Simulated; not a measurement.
# CaMg2As2, PBE0: a self-consistent calculation at fixed positions

Program: an electronic-structure code (development build), plane waves with its own PAW datasets. The cell is strained, with displaced atoms. It was generated, and needn't be a real material.

## Input

Lengths are in Å, energies in eV and positions fractional. Keys for the starting density, mixing and convergence are left out.

```yaml
crystal:
  lattice:
    - [2.152364, 3.704728, 0.01084]
    - [-2.08957, 3.668474, 0.003569]
    - [0.011944, 0.013667, 6.894347]
  atoms:
    - { symbol: Ca, position: [0.950558, 0.99518, 0.985256] }
    - { symbol: Mg, position: [0.322948, 0.346733, 0.63751] }
    - { symbol: Mg, position: [0.735467, 0.583739, 0.38465] }
    - { symbol: As, position: [0.335901, 0.293944, 0.248332] }
    - { symbol: As, position: [0.653542, 0.622825, 0.741679] }
kpoints:
  mp_grid: { grid: [3, 3, 2], shift: [0, 0, 0] }
magnetization:
  spin_polarized: false
scf:
  occupations: { method: methfessel_paxton, width: 0.0136 }
hamiltonian:
  pseudopotentials: { kind: paw }
  xc: pbe0
basis:
  ecutwfc: 420
```

## Result

The hybrid ran on the mesh above. Its free energy and density were then corrected to a 5×5×3 mesh, by adding the change that a PBE run showed between the two meshes.

- Free energy: -15385.3560 eV per cell, -3077.0712 eV per atom (its zero depends on the PAW datasets)
- Valence electrons: 60
- k-points at the start of the run: 10
- Spin: not polarised

Electrons near each atom are the smooth valence density's integral over a sphere (radii in Å: Ca 1.40, Mg 1.40, As 1.40). The spheres may overlap, only waves up to 11 Å⁻¹ are summed, and the values aren't ionic charges.

| Atom | Electrons |
|---|---|
| Ca 1 | 8.43 |
| Mg 2 | 9.20 |
| Mg 3 | 9.19 |
| As 4 | 14.29 |
| As 5 | 14.41 |

Long-wave Fourier components of the smooth valence density, as the integral over the cell of the density times exp(-iG·r), in electrons:

| h k l | d, Å | Re | Im |
|---|---|---|---|
| 0 0 1 | 6.894 | -4.73 | 1.60 |
| 1 0 0 | 3.704 | -10.4 | 2.36 |
| 1 1 0 | 3.686 | -10.6 | -1.07 |
| 0 1 0 | 3.650 | -15.9 | -5.28 |
| 0 0 2 | 3.447 | -16.3 | -0.20 |
| 1 0 1 | 3.269 | 0.19 | -2.02 |
| 1 0 -1 | 3.256 | 16.9 | 2.20 |
| 1 1 1 | 3.256 | 19.1 | 8.91 |
| 1 1 -1 | 3.245 | 1.35 | -2.00 |
| 0 1 -1 | 3.227 | 24.4 | 4.02 |
| 0 1 1 | 3.224 | 3.07 | -2.34 |
| 1 0 2 | 2.530 | 2.52 | 7.26 |
| 1 1 2 | 2.523 | 22.5 | 3.68 |
| 1 0 -2 | 2.517 | 26.2 | -0.33 |

This state isn't known to be the ground state.
